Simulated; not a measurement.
# I6SbCs2, a composed functional: a self-consistent calculation at fixed positions

Program: an electronic-structure code (development build), plane waves with its own PAW datasets. The cell is a known structure type with other elements put in, then strained and with its atoms displaced. It was generated, and needn't be a real material.

## Input

Lengths are in Å, energies in eV and positions fractional. Keys for the starting density, mixing and convergence are left out.

```yaml
crystal:
  lattice:
    - [0.032899, 5.956948, 5.77359]
    - [5.783283, 0.081493, 5.724996]
    - [5.926102, 6.051172, -0.061325]
  atoms:
    - { symbol: I, position: [0.746566, 0.273211, 0.269381] }
    - { symbol: I, position: [0.271772, 0.742237, 0.233696] }
    - { symbol: I, position: [0.22098, 0.764179, 0.772823] }
    - { symbol: I, position: [0.737288, 0.220454, 0.775099] }
    - { symbol: I, position: [0.282246, 0.291662, 0.695741] }
    - { symbol: I, position: [0.750704, 0.762419, 0.260833] }
    - { symbol: Sb, position: [0.98132, 0.96969, 0.039075] }
    - { symbol: Cs, position: [0.257691, 0.323122, 0.201385] }
    - { symbol: Cs, position: [0.751084, 0.771868, 0.737559] }
kpoints:
  mp_grid: { grid: [3, 3, 3], shift: [0.5, 0.5, 0.5] }
magnetization:
  spin_polarized: false
scf:
  occupations: { method: fermi_dirac }
  lower_state_search: "off"
hamiltonian:
  pseudopotentials: { kind: paw }
  xc: { exchange: { b88: 0.42, slater: 0.58 }, correlation: pbe }
basis:
  ecutwfc: 420
```

## Result

- Free energy: -61849.4654 eV per cell, -6872.1628 eV per atom (its zero depends on the PAW datasets)
- Energy extrapolated to zero smearing: -61849.3769 eV per cell
- Valence electrons: 135
- k-points at the start of the run: 14
- Spin: not polarised

Electrons near each atom are the smooth valence density's integral over a sphere (radii in Å: I 1.40, Sb 1.40, Cs 1.40). The spheres may overlap, only waves up to 11 Å⁻¹ are summed, and the values aren't ionic charges.

| Atom | Electrons |
|---|---|
| I 1 | 15.02 |
| I 2 | 15.06 |
| I 3 | 15.09 |
| I 4 | 15.05 |
| I 5 | 15.00 |
| I 6 | 15.16 |
| Sb 7 | 13.02 |
| Cs 8 | 6.67 |
| Cs 9 | 6.66 |

Long-wave Fourier components of the smooth valence density, as its integral over the cell times exp(-iG·r), in electrons:

| h k l | d, Å | Re | Im |
|---|---|---|---|
| 0 0 1 | 6.880 | 12.5 | -3.74 |
| 1 1 1 | 6.782 | 10.1 | 0.84 |
| 1 0 0 | 6.737 | 8.89 | 2.10 |
| 0 1 0 | 6.660 | 9.15 | 3.69 |
| 1 0 1 | 5.961 | 28.8 | -2.04 |
| 0 1 1 | 5.835 | 29.4 | 9.56 |
| 1 1 0 | 5.779 | 30.0 | 17.7 |
| 1 1 2 | 4.234 | -4.49 | 4.79 |
| 0 1 -1 | 4.153 | -4.37 | 4.31 |
| 2 1 1 | 4.146 | -4.54 | 4.43 |
| 1 0 -1 | 4.146 | -3.98 | 1.67 |
| 1 -1 0 | 4.109 | -4.54 | 1.62 |
| 1 2 1 | 4.068 | -4.58 | 17.3 |
| 1 0 2 | 3.615 | -4.12 | -4.90 |

This state isn't known to be the ground state.
